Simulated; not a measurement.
# Fe2O4, a composed functional +U: a self-consistent calculation at fixed positions

Program: an electronic-structure code (development build), plane waves with its own PAW datasets. The cell is a known structure type with other elements put in, at an estimated volume. It was generated, and needn't be a real material.

## Input

Lengths are in Å, energies in eV and positions fractional. Keys for the starting density, mixing and convergence are left out.

```yaml
crystal:
  lattice:
    - [0.0, 3.637394, 0.0]
    - [3.637394, 0.0, 0.0]
    - [1.818697, 1.818697, -4.568684]
  symmetry: { detect: false, time_reversal: true }
  atoms:
    - { symbol: Fe, position: [0.0, 0.0, 0.0], spin: 4.0 }
    - { symbol: Fe, position: [0.75, 0.25, 0.5], spin: 4.0 }
    - { symbol: O, position: [0.2, 0.2, 0.6] }
    - { symbol: O, position: [0.95, 0.45, 0.1] }
    - { symbol: O, position: [0.55, 0.05, 0.9] }
    - { symbol: O, position: [0.8, 0.8, 0.4] }
kpoints:
  mp_grid: { grid: [5, 5, 4], shift: [0.5, 0.5, 0.0] }
magnetization:
  spin_polarized: true
scf:
  occupations: { method: cold, width: 0.0124 }
hamiltonian:
  pseudopotentials: { kind: paw }
  xc: { exchange: { slater: 0.35, pbe: 0.65 }, correlation: pbe }
  hubbard:
    sites: [{ species: Fe, l: d, u: 2.31, j: 0.98 }]
    projectors: all-electron-ortho-atomic
basis:
  ecutwfc: 420
```

## Result

- Free energy: -11135.6046 eV per cell, -1855.9341 eV per atom (its zero depends on the PAW datasets)
- Energy extrapolated to zero smearing: -11135.6046 eV per cell
- Valence electrons: 56
- k-points at the start of the run: 51
- Spin: collinear
- Total spin moment of the cell: about 0.0 μB

Electrons near each atom are the smooth valence density's integral over a sphere (radii in Å: Fe 1.40, O 0.95). The spheres may overlap, only waves up to 11 Å⁻¹ are summed, and the values aren't ionic charges. The spin moments are the program's own, from other spheres that don't overlap.

| Atom | Electrons | Spin moment, μB |
|---|---|---|
| Fe 1 | 17.33 | -2.50 |
| Fe 2 | 17.33 | 2.50 |
| O 3 | 5.71 | 0.03 |
| O 4 | 5.71 | -0.03 |
| O 5 | 5.71 | -0.03 |
| O 6 | 5.71 | 0.03 |

Long-wave Fourier components of the smooth valence density, as its integral over the cell times exp(-iG·r), in electrons:

| h k l | d, Å | Re | Im |
|---|---|---|---|
| 0 1 0 | 3.380 | 14.8 | -14.8 |
| 0 1 1 | 3.380 | 14.8 | 14.8 |
| 1 0 0 | 3.380 | 14.8 | 14.8 |
| 1 0 1 | 3.380 | 14.8 | -14.8 |
| 0 1 2 | 2.335 | 3.65 | -3.65 |
| 0 1 -1 | 2.335 | 3.65 | 3.66 |
| 1 0 2 | 2.335 | 3.65 | 3.65 |
| 1 0 -1 | 2.335 | 3.65 | -3.66 |
| 0 0 2 | 2.284 | 23.1 | 0.00 |
| 1 1 0 | 2.241 | 7.32 | 0.00 |
| 1 1 2 | 2.241 | 7.32 | 0.00 |
| 1 -1 1 | 2.241 | 7.32 | 0.00 |
| 1 -1 -1 | 2.241 | 7.32 | 0.00 |
| 0 2 1 | 1.819 | 25.5 | 0.00 |

This state isn't known to be the ground state.
